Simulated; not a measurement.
# Ir2CSi2Ag, a composed functional: a self-consistent calculation at fixed positions

Program: an electronic-structure code (development build), plane waves with its own PAW datasets. The cell is a known structure type with other elements put in, at an estimated volume. It was generated, and needn't be a real material.

## Input

Lengths are in Å, energies in eV and positions fractional. Keys for the starting density, mixing and convergence are left out.

```yaml
crystal:
  lattice:
    - [0.0, 3.906029, 0.0]
    - [3.906029, 0.0, 0.0]
    - [1.953015, 1.953015, -5.255228]
  atoms:
    - { symbol: Ir, position: [0.75, 0.25, 0.5] }
    - { symbol: Ir, position: [0.25, 0.75, 0.5] }
    - { symbol: C, position: [0.0, 0.0, 0.0] }
    - { symbol: Si, position: [0.145, 0.145, 0.71] }
    - { symbol: Si, position: [0.855, 0.855, 0.29] }
    - { symbol: Ag, position: [0.5, 0.5, 0.0] }
kpoints:
  mp_grid: { grid: [3, 3, 2], shift: [0, 0, 0] }
magnetization:
  spin_polarized: false
scf:
  occupations: { method: fermi_dirac, width: 0.0273 }
hamiltonian:
  pseudopotentials: { kind: paw }
  xc:
    exchange: hjs_pbesol
    correlation: pbesol
    exx: { coeff: 0.209, omega: 0.258 }
basis:
  ecutwfc: 420
```

## Result

The hybrid ran on the mesh above. Its free energy and density were then corrected to a 5×5×4 mesh, by adding the change that a PBEsol run showed between the two meshes.

- Free energy: -32694.8348 eV per cell, -5449.1391 eV per atom (its zero depends on the PAW datasets)
- Valence electrons: 65
- k-points at the start of the run: 8
- Spin: not polarised

Electrons near each atom are the smooth valence density's integral over a sphere (radii in Å: Ir 1.40, C 1.06, Si 1.40, Ag 1.40). The spheres may overlap, only waves up to 11 Å⁻¹ are summed, and the values aren't ionic charges.

| Atom | Electrons |
|---|---|
| Ir 1 | 16.71 |
| Ir 2 | 16.71 |
| C 3 | 4.42 |
| Si 4 | 5.73 |
| Si 5 | 5.73 |
| Ag 6 | 17.87 |

Long-wave Fourier components of the smooth valence density, as its integral over the cell times exp(-iG·r), in electrons:

| h k l | d, Å | Re | Im |
|---|---|---|---|
| 0 0 1 | 5.255 | -9.72 | 0.00 |
| 0 1 0 | 3.661 | -9.24 | 0.00 |
| 0 1 1 | 3.661 | -9.23 | 0.00 |
| 1 0 0 | 3.661 | -9.24 | 0.00 |
| 1 0 1 | 3.661 | -9.23 | 0.00 |
| 1 1 1 | 2.762 | -2.46 | 0.00 |
| 1 -1 0 | 2.762 | -2.48 | 0.00 |
| 0 0 2 | 2.628 | 29.5 | 0.00 |
| 0 1 2 | 2.608 | -10.5 | 0.00 |
| 0 1 -1 | 2.608 | -10.5 | 0.00 |
| 1 0 2 | 2.608 | -10.5 | 0.00 |
| 1 0 -1 | 2.608 | -10.5 | 0.00 |
| 1 1 0 | 2.445 | 28.1 | 0.00 |
| 1 1 2 | 2.445 | 28.0 | 0.00 |

This state isn't known to be the ground state.
